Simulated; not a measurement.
# H12O8Li3, BLYP: a self-consistent calculation at fixed positions

Program: an electronic-structure code (development build), plane waves with its own PAW datasets. The cell is a crystal's, with a point defect. It was generated, and needn't be a real material.

## Input

Lengths are in Å, energies in eV and positions fractional. Keys for the starting density, mixing and convergence are left out.

```yaml
crystal:
  lattice:
    - [3.608867, 4.104426, 0.070016]
    - [3.602523, -4.098766, -0.232926]
    - [2.298073, -0.217758, -6.063219]
  atoms:
    - { symbol: H, position: [0.22784, 0.991359, 0.491461] }
    - { symbol: H, position: [0.216939, 0.005918, 0.988562] }
    - { symbol: H, position: [0.011349, 0.775041, 0.00293] }
    - { symbol: H, position: [0.998914, 0.777512, 0.509971] }
    - { symbol: H, position: [0.794374, 0.002287, 0.033113] }
    - { symbol: H, position: [0.760856, 0.024273, 0.514543] }
    - { symbol: H, position: [0.99005, 0.197121, 0.4905] }
    - { symbol: H, position: [0.961431, 0.223585, 0.008682] }
    - { symbol: O, position: [0.189672, 0.797758, 0.992567] }
    - { symbol: O, position: [0.188266, 0.780245, 0.507728] }
    - { symbol: O, position: [0.811874, 0.199623, 0.004138] }
    - { symbol: O, position: [0.788775, 0.238714, 0.508648] }
    - { symbol: Li, position: [0.339313, 0.633546, 0.249465] }
    - { symbol: Li, position: [0.348818, 0.661935, 0.768753] }
    - { symbol: Li, position: [0.677603, 0.352648, 0.243154] }
    - { symbol: H, position: [0.227304, 0.245621, 0.18307] }
    - { symbol: H, position: [0.240085, 0.239841, 0.69488] }
    - { symbol: H, position: [0.743668, 0.766792, 0.319854] }
    - { symbol: H, position: [0.749253, 0.75678, 0.81635] }
    - { symbol: O, position: [0.299582, 0.290098, 0.278534] }
    - { symbol: O, position: [0.302517, 0.279609, 0.802402] }
    - { symbol: O, position: [0.702599, 0.717716, 0.210001] }
    - { symbol: O, position: [0.72883, 0.72337, 0.708824] }
kpoints:
  mp_grid: { grid: [4, 4, 3], shift: [0.0, 0.5, 0.0] }
magnetization:
  spin_polarized: false
scf:
  occupations: { method: fermi_dirac }
  lower_state_search: "off"
hamiltonian:
  pseudopotentials: { kind: paw }
  xc: blyp
basis:
  ecutwfc: 420
```

## Result

- Free energy: -5359.8739 eV per cell, -233.0380 eV per atom (its zero depends on the PAW datasets)
- Energy extrapolated to zero smearing: -5359.7559 eV per cell
- Valence electrons: 69
- k-points at the start of the run: 24
- Spin: not polarised

Electrons near each atom are the smooth valence density's integral over a sphere (radii in Å: H 0.66, O 0.95, Li 1.40). The spheres may overlap, only waves up to 11 Å⁻¹ are summed, and the values aren't ionic charges.

| Atom | Electrons |
|---|---|
| H 1 | 0.77 |
| H 2 | 0.77 |
| H 3 | 1.11 |
| H 4 | 0.92 |
| H 5 | 0.95 |
| H 6 | 0.73 |
| H 7 | 0.73 |
| H 8 | 1.57 |
| O 9 | 5.95 |
| O 10 | 5.86 |
| O 11 | 6.10 |
| O 12 | 5.70 |
| Li 13 | 3.73 |
| Li 14 | 3.42 |
| Li 15 | 3.64 |
| H 16 | 1.35 |
| H 17 | 1.25 |
| H 18 | 1.29 |
| H 19 | 1.64 |
| O 20 | 5.93 |
| O 21 | 5.80 |
| O 22 | 5.93 |
| O 23 | 5.93 |

Long-wave Fourier components of the smooth valence density, as its integral over the cell times exp(-iG·r), in electrons:

| h k l | d, Å | Re | Im |
|---|---|---|---|
| 0 0 1 | 5.998 | 1.24 | -2.09 |
| 1 0 0 | 5.251 | 1.44 | -1.05 |
| 0 1 0 | 5.107 | -0.36 | 1.75 |
| 0 1 1 | 4.747 | -1.16 | 1.60 |
| 1 0 1 | 4.550 | 2.08 | 0.65 |
| 1 -1 0 | 4.093 | 4.24 | 0.43 |
| 1 1 1 | 3.540 | -0.45 | -1.70 |
| 1 0 -1 | 3.539 | -1.48 | -2.76 |
| 1 -1 -1 | 3.503 | 1.88 | 1.54 |
| 0 1 -1 | 3.373 | 3.61 | -2.63 |
| 1 1 0 | 3.342 | 6.80 | 1.15 |
| 1 -1 1 | 3.271 | 1.54 | 1.22 |
| 0 1 2 | 3.071 | 19.3 | -2.10 |
| 0 0 2 | 2.999 | -1.30 | -0.73 |

This state isn't known to be the ground state.
